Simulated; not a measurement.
# COH4, PBE: a self-consistent calculation at fixed positions

Program: an electronic-structure code (development build), plane waves with its own PAW datasets. The system is an isolated atom, molecule or cluster in a periodic box.

## Input

Lengths are in Å, energies in eV and positions fractional. Keys for the starting density, mixing and convergence are left out.

```yaml
crystal:
  lattice:
    - [9.357374, 0.0, 0.0]
    - [0.0, 10.157416, 0.0]
    - [0.0, 0.0, 8.984934]
  atoms:
    - { symbol: C, position: [0.522622077, 0.540064409, 0.533967943] }
    - { symbol: O, position: [0.394155942, 0.451581977, 0.578267056] }
    - { symbol: H, position: [0.605844058, 0.507887804, 0.589505661] }
    - { symbol: H, position: [0.540436939, 0.514217705, 0.410494339] }
    - { symbol: H, position: [0.489162591, 0.636889513, 0.544852347] }
    - { symbol: H, position: [0.415648465, 0.363110487, 0.56427527] }
kpoints:
  mp_grid: { grid: [1, 1, 1], shift: [0.0, 0.0, 0.0] }
magnetization:
  spin_polarized: false
scf:
  occupations: { method: gaussian, width: 0.1091 }
  lower_state_search: "off"
hamiltonian:
  pseudopotentials: { kind: paw }
  xc: pbe
basis:
  ecutwfc: 420
```

## Result

- Free energy: -881.2228 eV per cell, -146.8705 eV per atom (its zero depends on the PAW datasets)
- Energy extrapolated to zero smearing: -881.2228 eV per cell
- Valence electrons: 14
- k-points at the start of the run: 1
- Spin: not polarised

Electrons near each atom are the smooth valence density's integral over a sphere (radii in Å: C 1.06, O 0.95, H 0.66). The spheres may overlap, only waves up to 11 Å⁻¹ are summed, and the values aren't ionic charges.

| Atom | Electrons |
|---|---|
| C 1 | 4.60 |
| O 2 | 5.88 |
| H 3 | 1.03 |
| H 4 | 0.81 |
| H 5 | 0.94 |
| H 6 | 1.16 |

Long-wave Fourier components of the smooth valence density, as its integral over the cell times exp(-iG·r), in electrons:

| h k l | d, Å | Re | Im |
|---|---|---|---|
| 0 1 0 | 10.157 | -12.5 | -0.64 |
| 1 0 0 | 9.357 | -11.7 | -2.93 |
| 0 0 1 | 8.985 | -12.1 | 4.22 |
| 1 1 0 | 6.882 | 8.88 | 2.77 |
| 1 -1 0 | 6.882 | 11.9 | 2.37 |
| 0 1 1 | 6.730 | 11.5 | -3.32 |
| 0 1 -1 | 6.730 | 10.1 | 4.19 |
| 1 0 1 | 6.481 | 11.8 | -0.86 |
| 1 0 -1 | 6.481 | 8.51 | 5.77 |
| 1 1 1 | 5.464 | -9.68 | 0.09 |
| 1 1 -1 | 5.464 | -5.80 | -4.52 |
| 1 -1 1 | 5.464 | -11.3 | 1.47 |
| 1 -1 -1 | 5.464 | -9.37 | -5.64 |
| 0 2 0 | 5.079 | 8.99 | 1.25 |

This state isn't known to be the ground state.
